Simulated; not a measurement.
# InAg2Ce, PBE: a self-consistent calculation at fixed positions

Program: an electronic-structure code (development build), plane waves with its own PAW datasets. The cell is strained, with displaced atoms. It was generated, and needn't be a real material.

## Input

Lengths are in Å, energies in eV and positions fractional. Keys for the starting density, mixing and convergence are left out.

```yaml
crystal:
  lattice:
    - [-0.015918, 3.482516, 3.621812]
    - [3.589539, -0.0505, 3.656394]
    - [3.600609, 3.528167, -0.06157]
  atoms:
    - { symbol: In, position: [0.549153, 0.453963, 0.541586] }
    - { symbol: Ag, position: [0.241885, 0.274048, 0.271071] }
    - { symbol: Ag, position: [0.760906, 0.733201, 0.798115] }
    - { symbol: Ce, position: [0.978036, 0.960796, 0.051823] }
kpoints:
  mp_grid: { grid: [4, 4, 4], shift: [0.0, 0.5, 0.0] }
magnetization:
  spin_polarized: false
scf:
  occupations: { method: fermi_dirac }
  lower_state_search: "off"
hamiltonian:
  pseudopotentials: { kind: paw }
  xc: pbe
basis:
  ecutwfc: 420
```

## Result

- Free energy: -27355.4404 eV per cell, -6838.8601 eV per atom (its zero depends on the PAW datasets)
- Energy extrapolated to zero smearing: -27355.3143 eV per cell
- Valence electrons: 63
- k-points at the start of the run: 32
- Spin: not polarised

Electrons near each atom are the smooth valence density's integral over a sphere (radii in Å: In 1.40, Ag 1.40, Ce 1.40). The spheres may overlap, only waves up to 11 Å⁻¹ are summed, and the values aren't ionic charges.

| Atom | Electrons |
|---|---|
| In 1 | 11.43 |
| Ag 2 | 18.10 |
| Ag 3 | 18.09 |
| Ce 4 | 9.34 |

Long-wave Fourier components of the smooth valence density, as its integral over the cell times exp(-iG·r), in electrons:

| h k l | d, Å | Re | Im |
|---|---|---|---|
| 0 0 1 | 4.202 | -0.06 | -0.33 |
| 0 1 0 | 4.185 | -6.27 | -0.92 |
| 1 0 0 | 4.131 | -0.39 | 3.85 |
| 1 1 1 | 4.107 | -2.72 | 3.17 |
| 1 1 0 | 3.669 | -14.1 | 3.05 |
| 0 1 1 | 3.603 | -12.9 | 6.53 |
| 1 0 1 | 3.530 | -14.1 | 0.52 |
| 1 0 -1 | 2.580 | 31.3 | 5.81 |
| 0 1 -1 | 2.578 | 29.7 | 9.39 |
| 1 2 1 | 2.561 | 30.7 | -4.88 |
| 1 -1 0 | 2.523 | 29.8 | -3.60 |
| 1 1 2 | 2.519 | 27.8 | -13.8 |
| 2 1 1 | 2.510 | 29.2 | -8.40 |
| 1 1 -1 | 2.222 | -6.40 | -0.31 |

This state isn't known to be the ground state.
